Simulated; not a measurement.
# Mn2Cs2C6N6, r2SCAN: a self-consistent calculation at fixed positions

Program: an electronic-structure code (development build), plane waves with its own PAW datasets. The cell matches entry 4314775 of the Crystallography Open Database, at 0.996 times its volume per atom.

## Input

Lengths are in Å, energies in eV and positions fractional. Keys for the starting density, mixing and convergence are left out.

```yaml
crystal:
  lattice:
    - [0.0, 5.295734, 5.295734]
    - [5.295734, 0.0, 5.295734]
    - [5.295734, 5.295734, 0.0]
  atoms:
    - { symbol: Mn, position: [0.0, 0.0, 0.0] }
    - { symbol: Mn, position: [0.5, 0.5, 0.5] }
    - { symbol: Cs, position: [0.25, 0.25, 0.25] }
    - { symbol: Cs, position: [0.75, 0.75, 0.75] }
    - { symbol: C, position: [0.68214, 0.31786, 0.31786] }
    - { symbol: C, position: [0.31786, 0.68214, 0.31786] }
    - { symbol: C, position: [0.31786, 0.68214, 0.68214] }
    - { symbol: C, position: [0.68214, 0.31786, 0.68214] }
    - { symbol: C, position: [0.31786, 0.31786, 0.68214] }
    - { symbol: C, position: [0.68214, 0.68214, 0.31786] }
    - { symbol: "N", position: [0.79359, 0.20641, 0.20641] }
    - { symbol: "N", position: [0.20641, 0.79359, 0.20641] }
    - { symbol: "N", position: [0.20641, 0.79359, 0.79359] }
    - { symbol: "N", position: [0.79359, 0.20641, 0.79359] }
    - { symbol: "N", position: [0.20641, 0.20641, 0.79359] }
    - { symbol: "N", position: [0.79359, 0.79359, 0.20641] }
kpoints:
  mp_grid: { grid: [3, 3, 3], shift: [0.0, 0.0, 0.0] }
magnetization:
  spin_polarized: false
scf:
  occupations: { method: gaussian, width: 0.1879 }
  lower_state_search: "off"
hamiltonian:
  pseudopotentials: { kind: paw }
  xc: r2scan
basis:
  ecutwfc: 500
```

## Result

- Free energy: -23000.0196 eV per cell, -1437.5012 eV per atom (its zero depends on the PAW datasets)
- Energy extrapolated to zero smearing: -22999.9033 eV per cell
- Valence electrons: 102
- k-points at the start of the run: 4
- Spin: not polarised

Electrons near each atom are the smooth valence density's integral over a sphere (radii in Å: Mn 1.40, Cs 1.40, C 1.06, N 1.02). The spheres may overlap, only waves up to 11 Å⁻¹ are summed, and the values aren't ionic charges.

| Atom | Electrons |
|---|---|
| Mn 1 | 14.19 |
| Mn 2 | 16.12 |
| Cs 3 | 6.65 |
| Cs 4 | 6.65 |
| C 5 | 4.59 |
| C 6 | 4.59 |
| C 7 | 4.59 |
| C 8 | 4.59 |
| C 9 | 4.59 |
| C 10 | 4.59 |
| N 11 | 5.31 |
| N 12 | 5.31 |
| N 13 | 5.31 |
| N 14 | 5.31 |
| N 15 | 5.31 |
| N 16 | 5.31 |

Long-wave Fourier components of the smooth valence density, as its integral over the cell times exp(-iG·r), in electrons:

| h k l | d, Å | Re | Im |
|---|---|---|---|
| 0 0 1 | 6.115 | -1.33 | 0.00 |
| 0 1 0 | 6.115 | -1.33 | 0.00 |
| 1 0 0 | 6.115 | -1.33 | 0.00 |
| 1 1 1 | 6.115 | -1.33 | 0.00 |
| 0 1 1 | 5.296 | 33.3 | 0.00 |
| 1 0 1 | 5.296 | 33.3 | 0.00 |
| 1 1 0 | 5.296 | 33.3 | 0.00 |
| 0 1 -1 | 3.745 | 24.6 | 0.00 |
| 1 0 -1 | 3.745 | 24.6 | 0.00 |
| 1 1 2 | 3.745 | 24.6 | 0.00 |
| 1 2 1 | 3.745 | 24.6 | 0.00 |
| 1 -1 0 | 3.745 | 24.6 | 0.00 |
| 2 1 1 | 3.745 | 24.6 | 0.00 |
| 0 1 2 | 3.193 | -0.98 | 0.00 |

This state isn't known to be the ground state.
